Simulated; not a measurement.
# Si2Gd, HSE06: a self-consistent calculation at fixed positions

Program: an electronic-structure code (development build), plane waves with its own PAW datasets. The cell is a known structure type with other elements put in, at an estimated volume. It was generated, and needn't be a real material.

## Input

Lengths are in Å, energies in eV and positions fractional. Keys for the starting density, mixing and convergence are left out.

```yaml
crystal:
  lattice:
    - [2.004437, 3.471781, 0.0]
    - [-2.004437, 3.471781, 0.0]
    - [0.0, 0.0, 4.434297]
  atoms:
    - { symbol: Si, position: [0.3333, 0.3334, 0.5], spin: 0.0 }
    - { symbol: Si, position: [0.6666, 0.6667, 0.5], spin: 0.0 }
    - { symbol: Gd, position: [0.0, 0.0, 0.0], spin: 7.0 }
kpoints:
  mp_grid: { grid: [3, 3, 2], shift: [0, 0, 0] }
magnetization:
  spin_polarized: true
scf:
  occupations: { method: fermi_dirac }
hamiltonian:
  pseudopotentials: { kind: paw }
  xc: hse06
basis:
  ecutwfc: 420
```

## Result

The hybrid ran on the mesh above. Its free energy and density were then corrected to a 5×5×4 mesh, by adding the change that a PBE run showed between the two meshes.

- Free energy: -10609.0281 eV per cell, -3536.3427 eV per atom (its zero depends on the PAW datasets)
- Valence electrons: 26
- k-points at the start of the run: 8
- Spin: collinear
- Total spin moment of the cell: about 7.1 μB

Electrons near each atom are the smooth valence density's integral over a sphere (radii in Å: Si 1.40, Gd 1.40). The spheres may overlap, only waves up to 11 Å⁻¹ are summed, and the values aren't ionic charges. The spin moments are the program's own, from other spheres that don't overlap.

| Atom | Electrons | Spin moment, μB |
|---|---|---|
| Si 1 | 3.63 | -0.02 |
| Si 2 | 3.63 | -0.02 |
| Gd 3 | 15.61 | 7.05 |

Long-wave Fourier components of the smooth valence density, as its integral over the cell times exp(-iG·r), in electrons:

| h k l | d, Å | Re | Im |
|---|---|---|---|
| 0 0 1 | 4.434 | 8.93 | 0.00 |
| 0 1 0 | 3.472 | 10.0 | 0.00 |
| 1 0 0 | 3.472 | 10.0 | 0.00 |
| 1 1 0 | 3.472 | 10.0 | 0.00 |
| 0 1 1 | 2.734 | 10.2 | 0.00 |
| 0 1 -1 | 2.734 | 10.2 | 0.00 |
| 1 0 1 | 2.734 | 10.2 | 0.00 |
| 1 0 -1 | 2.734 | 10.2 | 0.00 |
| 1 1 1 | 2.734 | 10.2 | 0.00 |
| 1 1 -1 | 2.734 | 10.2 | 0.00 |
| 0 0 2 | 2.217 | 7.87 | 0.00 |
| 1 -1 0 | 2.004 | 6.57 | 0.00 |
| 1 2 0 | 2.004 | 6.57 | 0.00 |
| 2 1 0 | 2.004 | 6.57 | 0.00 |

This state isn't known to be the ground state.
